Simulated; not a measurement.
# S4Tl3Ta, r2SCAN: a self-consistent calculation at fixed positions

Program: an electronic-structure code (development build), plane waves with its own PAW datasets. The cell is strained, with displaced atoms. It was generated, and needn't be a real material.

## Input

Lengths are in Å, energies in eV and positions fractional. Keys for the starting density, mixing and convergence are left out.

```yaml
crystal:
  lattice:
    - [-3.924485, 3.982017, 3.998359]
    - [3.904975, -3.88097, 3.877801]
    - [3.899784, 3.856269, -3.897311]
  atoms:
    - { symbol: S, position: [0.400109, 0.362348, 0.328263] }
    - { symbol: S, position: [0.569168, 0.97906, 0.944342] }
    - { symbol: S, position: [0.102277, 0.090019, 0.735136] }
    - { symbol: S, position: [0.999496, 0.622956, 0.943205] }
    - { symbol: Tl, position: [0.998868, 0.512659, 0.51215] }
    - { symbol: Tl, position: [0.49698, 0.980801, 0.490276] }
    - { symbol: Tl, position: [0.558683, 0.573118, 0.026877] }
    - { symbol: Ta, position: [0.922475, 0.918537, 0.944122] }
kpoints:
  mp_grid: { grid: [3, 3, 3], shift: [0.5, 0.0, 0.0] }
magnetization:
  spin_polarized: false
scf:
  occupations: { method: fermi_dirac }
  lower_state_search: "off"
hamiltonian:
  pseudopotentials: { kind: paw }
  xc: r2scan
basis:
  ecutwfc: 500
```

## Result

- Free energy: -47945.2819 eV per cell, -5993.1602 eV per atom (its zero depends on the PAW datasets)
- Energy extrapolated to zero smearing: -47945.2734 eV per cell
- Valence electrons: 76
- k-points at the start of the run: 14
- Spin: not polarised

Electrons near each atom are the smooth valence density's integral over a sphere (radii in Å: S 1.32, Tl 1.40, Ta 1.40). The spheres may overlap, only waves up to 11 Å⁻¹ are summed, and the values aren't ionic charges.

| Atom | Electrons |
|---|---|
| S 1 | 5.04 |
| S 2 | 5.20 |
| S 3 | 5.18 |
| S 4 | 5.43 |
| Tl 5 | 11.16 |
| Tl 6 | 11.14 |
| Tl 7 | 11.18 |
| Ta 8 | 10.95 |

Long-wave Fourier components of the smooth valence density, as the integral over the cell of the density times exp(-iG·r), in electrons:

| h k l | d, Å | Re | Im |
|---|---|---|---|
| 1 0 0 | 5.627 | -0.50 | 4.73 |
| 1 0 -1 | 5.557 | 2.08 | -1.79 |
| 1 -1 0 | 5.547 | 1.75 | -1.42 |
| 0 1 0 | 5.530 | 1.70 | 9.37 |
| 0 0 1 | 5.513 | 5.20 | 5.64 |
| 0 1 -1 | 5.484 | 4.54 | 2.37 |
| 1 1 -1 | 3.937 | 19.2 | 3.35 |
| 1 -1 1 | 3.918 | 26.0 | 0.05 |
| 1 -1 -1 | 3.902 | 25.9 | 0.46 |
| 2 0 -1 | 3.244 | -5.04 | -5.57 |
| 2 -1 0 | 3.237 | -1.96 | -3.99 |
| 1 1 0 | 3.226 | -9.64 | 3.10 |
| 2 -1 -1 | 3.219 | -2.57 | -4.20 |
| 1 0 1 | 3.218 | -0.82 | 17.0 |

This state isn't known to be the ground state.
